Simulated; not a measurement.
# Tl4Hg2Hf2S8, PBE: a self-consistent calculation at fixed positions

Program: an electronic-structure code (development build), plane waves with its own PAW datasets. The cell is a known structure type with other elements put in, then strained and with its atoms displaced. It was generated, and needn't be a real material.

## Input

Lengths are in Å, energies in eV and positions fractional. Keys for the starting density, mixing and convergence are left out.

```yaml
crystal:
  lattice:
    - [0.086272, 7.937861, 0.005505]
    - [7.598631, -3.887806, -0.264758]
    - [2.40194, 0.018981, -6.597792]
  atoms:
    - { symbol: Tl, position: [0.622379, 0.502033, 0.777411] }
    - { symbol: Tl, position: [0.13632, 0.501943, 0.726732] }
    - { symbol: Tl, position: [0.375475, 0.493693, 0.23395] }
    - { symbol: Tl, position: [0.867894, 0.492652, 0.265379] }
    - { symbol: Hg, position: [0.618073, 0.000568, 0.750222] }
    - { symbol: Hg, position: [0.374461, 0.002055, 0.239948] }
    - { symbol: Hf, position: [0.123813, 0.012425, 0.73631] }
    - { symbol: Hf, position: [0.873535, 0.998168, 0.256519] }
    - { symbol: S, position: [0.202915, 0.189382, 0.997858] }
    - { symbol: S, position: [0.998212, 0.803205, 0.50462] }
    - { symbol: S, position: [0.798528, 0.810703, 0.005438] }
    - { symbol: S, position: [0.989254, 0.194211, 0.495121] }
    - { symbol: S, position: [0.442133, 0.216734, 0.53765] }
    - { symbol: S, position: [0.226301, 0.779175, 0.970137] }
    - { symbol: S, position: [0.560845, 0.789118, 0.465362] }
    - { symbol: S, position: [0.773024, 0.220091, 0.031417] }
kpoints:
  mp_grid: { grid: [3, 3, 3], shift: [0.0, 0.0, 0.0] }
magnetization:
  spin_polarized: false
scf:
  occupations: { method: fermi_dirac }
  lower_state_search: "off"
hamiltonian:
  pseudopotentials: { kind: paw }
  xc: pbe
basis:
  ecutwfc: 420
```

## Result

- Free energy: -112073.2940 eV per cell, -7004.5809 eV per atom (its zero depends on the PAW datasets)
- Energy extrapolated to zero smearing: -112073.2474 eV per cell
- Valence electrons: 192
- k-points at the start of the run: 14
- Spin: not polarised

Electrons near each atom are the smooth valence density's integral over a sphere (radii in Å: Tl 1.40, Hg 1.40, Hf 1.40, S 1.32). The spheres may overlap, only waves up to 11 Å⁻¹ are summed, and the values aren't ionic charges.

| Atom | Electrons |
|---|---|
| Tl 1 | 11.18 |
| Tl 2 | 11.17 |
| Tl 3 | 11.18 |
| Tl 4 | 11.18 |
| Hg 5 | 18.37 |
| Hg 6 | 18.37 |
| Hf 7 | 23.92 |
| Hf 8 | 23.97 |
| S 9 | 5.34 |
| S 10 | 5.35 |
| S 11 | 5.32 |
| S 12 | 5.39 |
| S 13 | 5.33 |
| S 14 | 5.25 |
| S 15 | 5.32 |
| S 16 | 5.29 |

Long-wave Fourier components of the smooth valence density, as its integral over the cell times exp(-iG·r), in electrons:

| h k l | d, Å | Re | Im |
|---|---|---|---|
| 0 1 0 | 7.090 | 50.0 | -2.53 |
| 1 0 0 | 6.988 | 11.5 | -0.14 |
| 1 -1 0 | 6.865 | 15.1 | 1.05 |
| 0 0 1 | 6.512 | -1.36 | -0.29 |
| 0 1 1 | 6.055 | -1.17 | 0.10 |
| 1 0 1 | 5.266 | 8.63 | -0.38 |
| 1 -1 -1 | 5.227 | -11.2 | -1.97 |
| 1 0 -1 | 4.382 | -14.2 | 1.06 |
| 1 -1 1 | 4.344 | 5.54 | -0.42 |
| 1 1 1 | 4.120 | 10.5 | -1.82 |
| 1 1 0 | 4.099 | 6.46 | -0.47 |
| 0 1 -1 | 4.093 | -2.80 | 0.15 |
| 1 -2 -1 | 4.051 | -12.1 | -0.25 |
| 1 -2 0 | 4.024 | 9.81 | 1.20 |

This state isn't known to be the ground state.
